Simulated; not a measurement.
# NdBi2O4Cl, a composed functional: a self-consistent calculation at fixed positions

Program: an electronic-structure code (development build), plane waves with its own PAW datasets. The cell is a slab in vacuum. It was generated, and needn't be a real material.

## Input

Lengths are in Å, energies in eV and positions fractional. Keys for the starting density, mixing and convergence are left out.

```yaml
crystal:
  lattice:
    - [3.842437, 0.0, 0.0]
    - [0.225912, 8.852834, 0.0]
    - [0.0, 0.0, 15.069254]
  atoms:
    - { symbol: Nd, position: [0.99259, 0.005444, 0.067759] }
    - { symbol: Bi, position: [0.482641, 0.724566, 0.187257] }
    - { symbol: Bi, position: [0.473704, 0.296027, 0.191958] }
    - { symbol: O, position: [0.964655, 0.839161, 0.188963] }
    - { symbol: O, position: [0.488112, 0.83707, 0.064921] }
    - { symbol: O, position: [0.988923, 0.17577, 0.192189] }
    - { symbol: O, position: [0.495652, 0.175512, 0.06392] }
    - { symbol: Cl, position: [0.980223, 0.507892, 0.05796] }
kpoints:
  mp_grid: { grid: [5, 2, 1], shift: [0.5, 0.0, 0.0] }
magnetization:
  spin_polarized: false
scf:
  occupations: { method: fermi_dirac }
  lower_state_search: "off"
hamiltonian:
  pseudopotentials: { kind: paw }
  xc:
    exchange: { pbe: { weight: 1.0, kappa: 1.168, mu: 0.1586 } }
    correlation: lda
basis:
  ecutwfc: 420
```

## Result

- Free energy: -35493.5260 eV per cell, -4436.6907 eV per atom (its zero depends on the PAW datasets)
- Energy extrapolated to zero smearing: -35493.2103 eV per cell
- Valence electrons: 75
- k-points at the start of the run: 6
- Spin: not polarised

Electrons near each atom are the smooth valence density's integral over a sphere (radii in Å: Nd 1.40, Bi 1.40, O 0.95, Cl 1.28). The spheres may overlap, only waves up to 11 Å⁻¹ are summed, and the values aren't ionic charges.

| Atom | Electrons |
|---|---|
| Nd 1 | 11.50 |
| Bi 2 | 12.81 |
| Bi 3 | 12.71 |
| O 4 | 5.69 |
| O 5 | 5.65 |
| O 6 | 5.66 |
| O 7 | 5.60 |
| Cl 8 | 6.13 |

Long-wave Fourier components of the smooth valence density, as its integral over the cell times exp(-iG·r), in electrons:

| h k l | d, Å | Re | Im |
|---|---|---|---|
| 0 0 1 | 15.069 | 44.8 | -50.7 |
| 0 1 0 | 8.853 | 11.3 | -0.22 |
| 0 1 1 | 7.633 | 9.71 | -4.79 |
| 0 1 -1 | 7.633 | 10.1 | 5.16 |
| 0 0 2 | 7.535 | -6.78 | -47.8 |
| 0 1 2 | 5.738 | 6.71 | -8.09 |
| 0 1 -2 | 5.738 | 5.70 | 8.74 |
| 0 0 3 | 5.023 | -21.1 | -10.8 |
| 0 2 0 | 4.426 | -15.7 | 2.27 |
| 0 1 3 | 4.369 | 2.47 | -9.83 |
| 0 1 -3 | 4.369 | 0.86 | 8.42 |
| 0 2 1 | 4.247 | 1.34 | 19.2 |
| 0 2 -1 | 4.247 | -3.61 | -18.4 |
| 1 0 0 | 3.841 | -6.24 | -0.71 |

This state isn't known to be the ground state.
